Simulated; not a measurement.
# CuEuO2, PBE: a self-consistent calculation at fixed positions

Program: an electronic-structure code (development build), plane waves with its own PAW datasets. The cell is a slab in vacuum. It was generated, and needn't be a real material.

## Input

Lengths are in Å, energies in eV and positions fractional. Keys for the starting density, mixing and convergence are left out.

```yaml
crystal:
  lattice:
    - [6.181936, 0.0, 0.0]
    - [0.086039, -3.651146, 0.0]
    - [0.0, 0.0, 18.49498089]
  atoms:
    - { symbol: Cu, position: [0.084994, 0.316649, 0.50234976] }
    - { symbol: Eu, position: [0.637826, 0.750887, 0.49946255] }
    - { symbol: O, position: [0.3355, 0.251112, 0.45958415] }
    - { symbol: O, position: [0.792144, 0.271033, 0.54041585] }
kpoints:
  mp_grid: { grid: [3, 5, 1], shift: [0.0, 0.0, 0.0] }
magnetization:
  spin_polarized: false
scf:
  occupations: { method: methfessel_paxton, width: 0.0874 }
  lower_state_search: "off"
hamiltonian:
  pseudopotentials: { kind: paw }
  xc: pbe
efield:
  axis: 3
  dipole_correction: true
  amplitude: -0.234
basis:
  ecutwfc: 420
```

## Result

- Free energy: -16520.2987 eV per cell, -4130.0747 eV per atom (its zero depends on the PAW datasets)
- Energy extrapolated to zero smearing: -16520.3025 eV per cell
- Valence electrons: 48
- k-points at the start of the run: 8
- Spin: not polarised

Electrons near each atom are the smooth valence density's integral over a sphere (radii in Å: Cu 1.40, Eu 1.40, O 0.95). The spheres may overlap, only waves up to 11 Å⁻¹ are summed, and the values aren't ionic charges.

| Atom | Electrons |
|---|---|
| Cu 1 | 18.94 |
| Eu 2 | 14.79 |
| O 3 | 5.55 |
| O 4 | 5.66 |

Long-wave Fourier components of the smooth valence density, as its integral over the cell times exp(-iG·r), in electrons:

| h k l | d, Å | Re | Im |
|---|---|---|---|
| 0 0 1 | 18.495 | -47.0 | 0.24 |
| 0 0 2 | 9.248 | 44.3 | -0.46 |
| 1 0 0 | 6.180 | 4.56 | 2.30 |
| 0 0 3 | 6.165 | -40.2 | 0.66 |
| 1 0 1 | 5.862 | -7.22 | -0.79 |
| 1 0 -1 | 5.862 | -2.03 | -3.63 |
| 1 0 2 | 5.138 | 9.65 | -0.73 |
| 1 0 -2 | 5.138 | -0.04 | 4.64 |
| 0 0 4 | 4.624 | 35.3 | -0.83 |
| 1 0 3 | 4.365 | -11.6 | 2.10 |
| 1 0 -3 | 4.365 | 1.40 | -5.21 |
| 1 0 4 | 3.702 | 12.7 | -3.21 |
| 1 0 -4 | 3.702 | -1.95 | 5.32 |
| 0 0 5 | 3.699 | -30.2 | 0.97 |

This state isn't known to be the ground state.
